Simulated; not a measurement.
# CsHgBr3, a composed functional: a self-consistent calculation at fixed positions

Program: an electronic-structure code (development build), plane waves with its own PAW datasets. The cell is strained, with displaced atoms. It was generated, and needn't be a real material.

## Input

Lengths are in Å, energies in eV and positions fractional. Keys for the starting density, mixing and convergence are left out.

```yaml
crystal:
  lattice:
    - [5.593809, 0.11397, 0.002156]
    - [0.11397, 5.796611, -0.021485]
    - [0.002156, -0.021485, 5.678378]
  atoms:
    - { symbol: Cs, position: [0.008931, 0.999994, 0.997128] }
    - { symbol: Hg, position: [0.505845, 0.491078, 0.499339] }
    - { symbol: Br, position: [0.994116, 0.511213, 0.50433] }
    - { symbol: Br, position: [0.502534, 5.9e-05, 0.502557] }
    - { symbol: Br, position: [0.513033, 0.501908, 0.014938] }
kpoints:
  mp_grid: { grid: [2, 2, 2], shift: [0, 0, 0] }
magnetization:
  spin_polarized: false
scf:
  occupations: { method: fermi_dirac }
hamiltonian:
  pseudopotentials: { kind: paw }
  xc:
    exchange: hjs_pbesol
    correlation: pbesol
    exx: { coeff: 0.236, omega: 0.159 }
basis:
  ecutwfc: 420
```

## Result

The hybrid ran on the mesh above. Its free energy and density were then corrected to a 3×3×3 mesh, by adding the change that a PBEsol run showed between the two meshes.

- Free energy: -27575.5083 eV per cell, -5515.1017 eV per atom (its zero depends on the PAW datasets)
- Valence electrons: 50
- k-points at the start of the run: 8
- Spin: not polarised

Electrons near each atom are the smooth valence density's integral over a sphere (radii in Å: Cs 1.40, Hg 1.40, Br 1.40). The spheres may overlap, only waves up to 11 Å⁻¹ are summed, and the values aren't ionic charges.

| Atom | Electrons |
|---|---|
| Cs 1 | 6.67 |
| Hg 2 | 18.38 |
| Br 3 | 6.04 |
| Br 4 | 6.03 |
| Br 5 | 6.04 |

Long-wave Fourier components of the smooth valence density, as its integral over the cell times exp(-iG·r), in electrons:

| h k l | d, Å | Re | Im |
|---|---|---|---|
| 0 1 0 | 5.793 | -16.4 | -0.51 |
| 0 0 1 | 5.678 | -16.4 | -0.24 |
| 1 0 0 | 5.590 | -16.3 | 1.02 |
| 1 1 0 | 4.106 | 15.5 | -0.16 |
| 0 1 -1 | 4.070 | 15.4 | 0.09 |
| 0 1 1 | 4.040 | 15.3 | 1.11 |
| 1 0 1 | 3.986 | 15.3 | -0.09 |
| 1 0 -1 | 3.982 | 15.3 | -1.29 |
| 1 -1 0 | 3.945 | 15.1 | -2.33 |
| 1 1 -1 | 3.334 | 0.38 | -0.49 |
| 1 1 1 | 3.320 | 0.26 | -1.41 |
| 1 -1 1 | 3.248 | 0.03 | 0.67 |
| 1 -1 -1 | 3.231 | -0.01 | 1.55 |
| 0 2 0 | 2.897 | 22.7 | 0.93 |

This state isn't known to be the ground state.
